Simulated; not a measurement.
# Co2B6V2, PBEsol: a self-consistent calculation at fixed positions

Program: an electronic-structure code (development build), plane waves with its own PAW datasets. The cell is a slab in vacuum. It was generated, and needn't be a real material.

## Input

Lengths are in Å, energies in eV and positions fractional. Keys for the starting density, mixing and convergence are left out.

```yaml
crystal:
  lattice:
    - [3.066512, 0.0, 0.0]
    - [1.37159, 8.939673, 0.0]
    - [0.0, 0.0, 10.284723]
  atoms:
    - { symbol: Co, position: [0.173669, 0.68228, 0.163355] }
    - { symbol: Co, position: [0.791931, 0.45357, 0.085771] }
    - { symbol: B, position: [0.639986, 0.746061, 0.145557] }
    - { symbol: B, position: [0.311942, 0.341465, 0.116516] }
    - { symbol: V, position: [0.907207, 0.156712, 0.031345] }
    - { symbol: V, position: [0.062131, 0.935347, 0.229845] }
    - { symbol: B, position: [0.218631, 0.462429, 0.23591] }
    - { symbol: B, position: [0.667642, 0.690074, 0.026364] }
    - { symbol: B, position: [0.473675, 0.985763, 0.062563] }
    - { symbol: B, position: [0.442073, 0.123463, 0.175978] }
kpoints:
  mp_grid: { grid: [6, 2, 1], shift: [0.0, 0.0, 0.0] }
magnetization:
  spin_polarized: false
scf:
  occupations: { method: fermi_dirac }
  lower_state_search: "off"
hamiltonian:
  pseudopotentials: { kind: paw }
  xc: pbesol
basis:
  ecutwfc: 420
```

## Result

- Free energy: -16858.6557 eV per cell, -1685.8656 eV per atom (its zero depends on the PAW datasets)
- Energy extrapolated to zero smearing: -16858.5170 eV per cell
- Valence electrons: 78
- k-points at the start of the run: 8
- Spin: not polarised

Electrons near each atom are the smooth valence density's integral over a sphere (radii in Å: Co 1.39, B 1.15, V 1.40). The spheres may overlap, only waves up to 11 Å⁻¹ are summed, and the values aren't ionic charges.

| Atom | Electrons |
|---|---|
| Co 1 | 18.11 |
| Co 2 | 17.33 |
| B 3 | 4.65 |
| B 4 | 3.41 |
| V 5 | 12.38 |
| V 6 | 12.19 |
| B 7 | 2.71 |
| B 8 | 3.14 |
| B 9 | 2.87 |
| B 10 | 2.96 |

Long-wave Fourier components of the smooth valence density, as its integral over the cell times exp(-iG·r), in electrons:

| h k l | d, Å | Re | Im |
|---|---|---|---|
| 0 0 1 | 10.285 | 47.1 | -48.3 |
| 0 1 0 | 8.940 | -5.04 | 5.55 |
| 0 1 1 | 6.747 | 3.79 | -1.19 |
| 0 1 -1 | 6.747 | -19.2 | -6.13 |
| 0 0 2 | 5.142 | -0.58 | -43.2 |
| 0 2 0 | 4.470 | 5.10 | -5.47 |
| 0 1 2 | 4.457 | -0.50 | -5.59 |
| 0 1 -2 | 4.457 | -11.6 | -29.6 |
| 0 2 1 | 4.099 | 1.51 | -11.2 |
| 0 2 -1 | 4.099 | 1.22 | -3.24 |
| 0 0 3 | 3.428 | -12.7 | -13.5 |
| 0 2 2 | 3.373 | -4.63 | -7.10 |
| 0 2 -2 | 3.373 | 3.03 | -5.31 |
| 0 1 3 | 3.201 | -2.73 | -1.53 |

This state isn't known to be the ground state.
